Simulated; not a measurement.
# RbZn4As3, HSE06: a self-consistent calculation at fixed positions

Program: an electronic-structure code (development build), plane waves with its own PAW datasets. The cell is strained, with displaced atoms. It was generated, and needn't be a real material.

## Input

Lengths are in Å, energies in eV and positions fractional. Keys for the starting density, mixing and convergence are left out.

```yaml
crystal:
  lattice:
    - [4.167216, -0.056888, -0.101895]
    - [-0.056888, 3.915114, 0.033233]
    - [-0.252942, 0.082496, 10.025957]
  atoms:
    - { symbol: Rb, position: [0.999393, 0.016811, 0.488289] }
    - { symbol: Zn, position: [0.996392, 0.508981, 0.129264] }
    - { symbol: Zn, position: [0.530632, 0.978112, 0.137355] }
    - { symbol: Zn, position: [0.963047, 0.494333, 0.843257] }
    - { symbol: Zn, position: [0.446008, 0.024654, 0.842146] }
    - { symbol: As, position: [0.523225, 0.514507, 0.287152] }
    - { symbol: As, position: [0.485287, 0.453169, 0.709996] }
    - { symbol: As, position: [0.027512, 0.968902, 0.0092] }
kpoints:
  mp_grid: { grid: [3, 4, 1], shift: [0, 0, 0] }
magnetization:
  spin_polarized: false
scf:
  occupations: { method: cold, width: 0.0401 }
hamiltonian:
  pseudopotentials: { kind: paw }
  xc: hse06
basis:
  ecutwfc: 420
```

## Result

The hybrid ran on the mesh above. Its free energy and density were then corrected to a 4×5×2 mesh, by adding the change that a PBE run showed between the two meshes.

- Free energy: -31118.4517 eV per cell, -3889.8065 eV per atom (its zero depends on the PAW datasets)
- Valence electrons: 102
- k-points at the start of the run: 7
- Spin: not polarised

Electrons near each atom are the smooth valence density's integral over a sphere (radii in Å: Rb 1.40, Zn 1.40, As 1.40). The spheres may overlap, only waves up to 11 Å⁻¹ are summed, and the values aren't ionic charges.

| Atom | Electrons |
|---|---|
| Rb 1 | 7.46 |
| Zn 2 | 11.63 |
| Zn 3 | 11.54 |
| Zn 4 | 11.40 |
| Zn 5 | 11.59 |
| As 6 | 14.21 |
| As 7 | 14.41 |
| As 8 | 14.63 |

Long-wave Fourier components of the smooth valence density, as its integral over the cell times exp(-iG·r), in electrons:

| h k l | d, Å | Re | Im |
|---|---|---|---|
| 0 0 1 | 10.016 | 27.3 | 0.57 |
| 0 0 2 | 5.008 | -14.0 | -2.45 |
| 1 0 0 | 4.162 | -5.99 | -0.32 |
| 0 1 0 | 3.914 | -6.26 | -0.61 |
| 1 0 -1 | 3.912 | 7.36 | -0.69 |
| 1 0 1 | 3.778 | 17.1 | -2.02 |
| 0 1 1 | 3.665 | 17.9 | 2.71 |
| 0 1 -1 | 3.626 | 3.65 | 4.40 |
| 0 0 3 | 3.339 | -11.5 | -9.81 |
| 1 0 -2 | 3.281 | 33.5 | -2.13 |
| 1 0 2 | 3.126 | 34.9 | -2.27 |
| 0 1 2 | 3.107 | 32.9 | 3.41 |
| 0 1 -2 | 3.061 | 29.3 | 4.15 |
| 1 -1 0 | 2.891 | 1.23 | -9.22 |

This state isn't known to be the ground state.
